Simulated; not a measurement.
# Bi2O4ClEu, PBE: a self-consistent calculation at fixed positions

Program: an electronic-structure code (development build), plane waves with its own PAW datasets. The cell is strained, with displaced atoms. It was generated, and needn't be a real material.

## Input

Lengths are in Å, energies in eV and positions fractional. Keys for the starting density, mixing and convergence are left out.

```yaml
crystal:
  lattice:
    - [3.901129, 0.026258, -0.00932]
    - [0.026258, 3.995703, 0.051929]
    - [-0.021452, 0.119532, 8.848481]
  atoms:
    - { symbol: Bi, position: [0.572238, 0.463811, 0.720866] }
    - { symbol: Bi, position: [0.484655, 0.500555, 0.293716] }
    - { symbol: O, position: [0.50199, 0.965312, 0.833005] }
    - { symbol: O, position: [0.960858, 0.555339, 0.845239] }
    - { symbol: O, position: [0.538443, 0.012581, 0.150312] }
    - { symbol: O, position: [0.02198, 0.478426, 0.148951] }
    - { symbol: Cl, position: [0.954818, 0.003453, 0.506428] }
    - { symbol: Eu, position: [0.027285, 0.013003, 0.994583] }
kpoints:
  mp_grid: { grid: [5, 5, 2], shift: [0.0, 0.0, 0.0] }
magnetization:
  spin_polarized: true
scf:
  occupations: { method: fermi_dirac, width: 0.0172 }
hamiltonian:
  pseudopotentials: { kind: paw }
  xc: pbe
basis:
  ecutwfc: 420
```

## Result

- Free energy: -36912.0145 eV per cell, -4614.0018 eV per atom (its zero depends on the PAW datasets)
- Energy extrapolated to zero smearing: -36912.0134 eV per cell
- Valence electrons: 78
- k-points at the start of the run: 26
- Spin: collinear
- Total spin moment of the cell: about 6.0 μB

Electrons near each atom are the smooth valence density's integral over a sphere (radii in Å: Bi 1.40, O 0.95, Cl 1.28, Eu 1.40). The spheres may overlap, only waves up to 11 Å⁻¹ are summed, and the values aren't ionic charges. The spin moments are the program's own, from other spheres that don't overlap.

| Atom | Electrons | Spin moment, μB |
|---|---|---|
| Bi 1 | 12.97 | 0.00 |
| Bi 2 | 12.58 | 0.00 |
| O 3 | 5.68 | -0.05 |
| O 4 | 5.77 | -0.03 |
| O 5 | 5.62 | -0.06 |
| O 6 | 5.63 | -0.04 |
| Cl 7 | 6.19 | 0.00 |
| Eu 8 | 14.79 | 5.95 |

Long-wave Fourier components of the smooth valence density, as the integral over the cell of the density times exp(-iG·r), in electrons:

| h k l | d, Å | Re | Im |
|---|---|---|---|
| 0 0 1 | 8.846 | 16.1 | 1.54 |
| 0 0 2 | 4.423 | -9.25 | 1.51 |
| 0 1 0 | 3.994 | -2.72 | -1.50 |
| 1 0 0 | 3.901 | -2.55 | 4.50 |
| 0 1 1 | 3.677 | 9.74 | 1.33 |
| 0 1 -1 | 3.605 | 11.8 | -0.44 |
| 1 0 -1 | 3.576 | 16.5 | -3.37 |
| 1 0 1 | 3.563 | 5.80 | -1.80 |
| 0 1 2 | 3.004 | 22.3 | -1.11 |
| 0 0 3 | 2.949 | -1.59 | -1.80 |
| 1 0 -2 | 2.933 | 25.1 | -2.66 |
| 0 1 -2 | 2.926 | 29.2 | 1.05 |
| 1 0 2 | 2.918 | 27.0 | -4.67 |
| 1 1 0 | 2.810 | 9.22 | -1.44 |

This state isn't known to be the ground state.
